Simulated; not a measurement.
# VF6Cs2Tl, r2SCAN: a self-consistent calculation at fixed positions

Program: an electronic-structure code (development build), plane waves with its own PAW datasets. The cell is strained, with displaced atoms. It was generated, and needn't be a real material.

## Input

Lengths are in Å, energies in eV and positions fractional. Keys for the starting density, mixing and convergence are left out.

```yaml
crystal:
  lattice:
    - [-0.038495, 4.468522, 4.539806]
    - [4.541991, -0.039374, 4.540685]
    - [4.521984, 4.449395, -0.019368]
  atoms:
    - { symbol: V, position: [0.994264, 0.001159, 0.001617] }
    - { symbol: F, position: [0.788453, 0.214287, 0.204495] }
    - { symbol: F, position: [0.204588, 0.794859, 0.212294] }
    - { symbol: F, position: [0.210346, 0.788995, 0.792207] }
    - { symbol: F, position: [0.788336, 0.201707, 0.786985] }
    - { symbol: F, position: [0.205772, 0.216715, 0.787944] }
    - { symbol: F, position: [0.794912, 0.787951, 0.214034] }
    - { symbol: Cs, position: [0.255167, 0.254244, 0.246166] }
    - { symbol: Cs, position: [0.76062, 0.747462, 0.744788] }
    - { symbol: Tl, position: [0.506912, 0.499577, 0.497792] }
kpoints:
  mp_grid: { grid: [4, 4, 4], shift: [0.5, 0.5, 0.0] }
magnetization:
  spin_polarized: false
scf:
  occupations: { method: fermi_dirac }
  lower_state_search: "off"
hamiltonian:
  pseudopotentials: { kind: paw }
  xc: r2scan
basis:
  ecutwfc: 500
```

## Result

- Free energy: -30616.7811 eV per cell, -3061.6781 eV per atom (its zero depends on the PAW datasets)
- Energy extrapolated to zero smearing: -30616.5926 eV per cell
- Valence electrons: 86
- k-points at the start of the run: 32
- Spin: not polarised

Electrons near each atom are the smooth valence density's integral over a sphere (radii in Å: V 1.40, F 0.96, Cs 1.40, Tl 1.40). The spheres may overlap, only waves up to 11 Å⁻¹ are summed, and the values aren't ionic charges.

| Atom | Electrons |
|---|---|
| V 1 | 13.38 |
| F 2 | 6.76 |
| F 3 | 6.76 |
| F 4 | 6.75 |
| F 5 | 6.76 |
| F 6 | 6.74 |
| F 7 | 6.76 |
| Cs 8 | 6.69 |
| Cs 9 | 6.69 |
| Tl 10 | 11.19 |

Long-wave Fourier components of the smooth valence density, as its integral over the cell times exp(-iG·r), in electrons:

| h k l | d, Å | Re | Im |
|---|---|---|---|
| 0 1 0 | 5.250 | 10.0 | -0.13 |
| 1 0 0 | 5.248 | 11.0 | 0.86 |
| 0 0 1 | 5.218 | 10.1 | -0.21 |
| 1 1 1 | 5.189 | 10.3 | 0.48 |
| 0 1 1 | 4.551 | 23.5 | -0.37 |
| 1 1 0 | 4.550 | 23.5 | 1.01 |
| 1 0 1 | 4.478 | 23.4 | 0.01 |
| 1 0 -1 | 3.224 | 14.4 | -0.31 |
| 1 -1 0 | 3.213 | 14.3 | -0.38 |
| 1 2 1 | 3.211 | 14.1 | 0.67 |
| 0 1 -1 | 3.199 | 14.0 | -0.53 |
| 2 1 1 | 3.184 | 14.1 | -0.81 |
| 1 1 2 | 3.171 | 13.8 | -0.87 |
| 1 -1 -1 | 2.752 | 0.26 | 0.87 |

This state isn't known to be the ground state.
